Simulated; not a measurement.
# TeBr2, a composed functional: a self-consistent calculation at fixed positions

Program: an electronic-structure code (development build), plane waves with its own PAW datasets. The cell is a known structure type with other elements put in, at an estimated volume. It was generated, and needn't be a real material.

## Input

Lengths are in Å, energies in eV and positions fractional. Keys for the starting density, mixing and convergence are left out.

```yaml
crystal:
  lattice:
    - [4.156102, 0.0, 0.0]
    - [-2.078051, 3.599292, 0.0]
    - [0.0, 0.0, 6.856687]
  atoms:
    - { symbol: Te, position: [0.0, 0.0, 0.0] }
    - { symbol: Br, position: [0.33333, 0.66667, 0.25] }
    - { symbol: Br, position: [0.66667, 0.33333, 0.75] }
kpoints:
  mp_grid: { grid: [5, 5, 3], shift: [0.0, 0.0, 0.0] }
magnetization:
  spin_polarized: false
scf:
  occupations: { method: fermi_dirac }
  lower_state_search: "off"
hamiltonian:
  pseudopotentials: { kind: paw }
  xc: { exchange: { slater: 0.49, b88: 0.51 }, correlation: lda }
basis:
  ecutwfc: 420
```

## Result

- Free energy: -12476.6991 eV per cell, -4158.8997 eV per atom (its zero depends on the PAW datasets)
- Energy extrapolated to zero smearing: -12476.6239 eV per cell
- Valence electrons: 30
- k-points at the start of the run: 12
- Spin: not polarised

Electrons near each atom are the smooth valence density's integral over a sphere (radii in Å: Te 1.40, Br 1.40). The spheres may overlap, only waves up to 11 Å⁻¹ are summed, and the values aren't ionic charges.

| Atom | Electrons |
|---|---|
| Te 1 | 13.88 |
| Br 2 | 5.97 |
| Br 3 | 5.97 |

Long-wave Fourier components of the smooth valence density, as its integral over the cell times exp(-iG·r), in electrons:

| h k l | d, Å | Re | Im |
|---|---|---|---|
| 0 0 1 | 6.857 | 14.0 | 0.00 |
| 0 1 0 | 3.599 | 6.95 | 0.00 |
| 1 0 0 | 3.599 | 6.95 | 0.00 |
| 1 -1 0 | 3.599 | 6.95 | 0.00 |
| 0 0 2 | 3.428 | 3.34 | 0.00 |
| 0 1 1 | 3.187 | 15.2 | 0.00 |
| 0 1 -1 | 3.187 | 4.34 | 0.00 |
| 1 0 1 | 3.187 | 4.34 | 0.00 |
| 1 0 -1 | 3.187 | 15.2 | 0.00 |
| 1 -1 1 | 3.187 | 15.2 | 0.00 |
| 1 -1 -1 | 3.187 | 4.34 | 0.00 |
| 0 1 2 | 2.482 | 9.72 | 0.00 |
| 0 1 -2 | 2.482 | 9.54 | 0.00 |
| 1 0 2 | 2.482 | 9.54 | 0.00 |

This state isn't known to be the ground state.
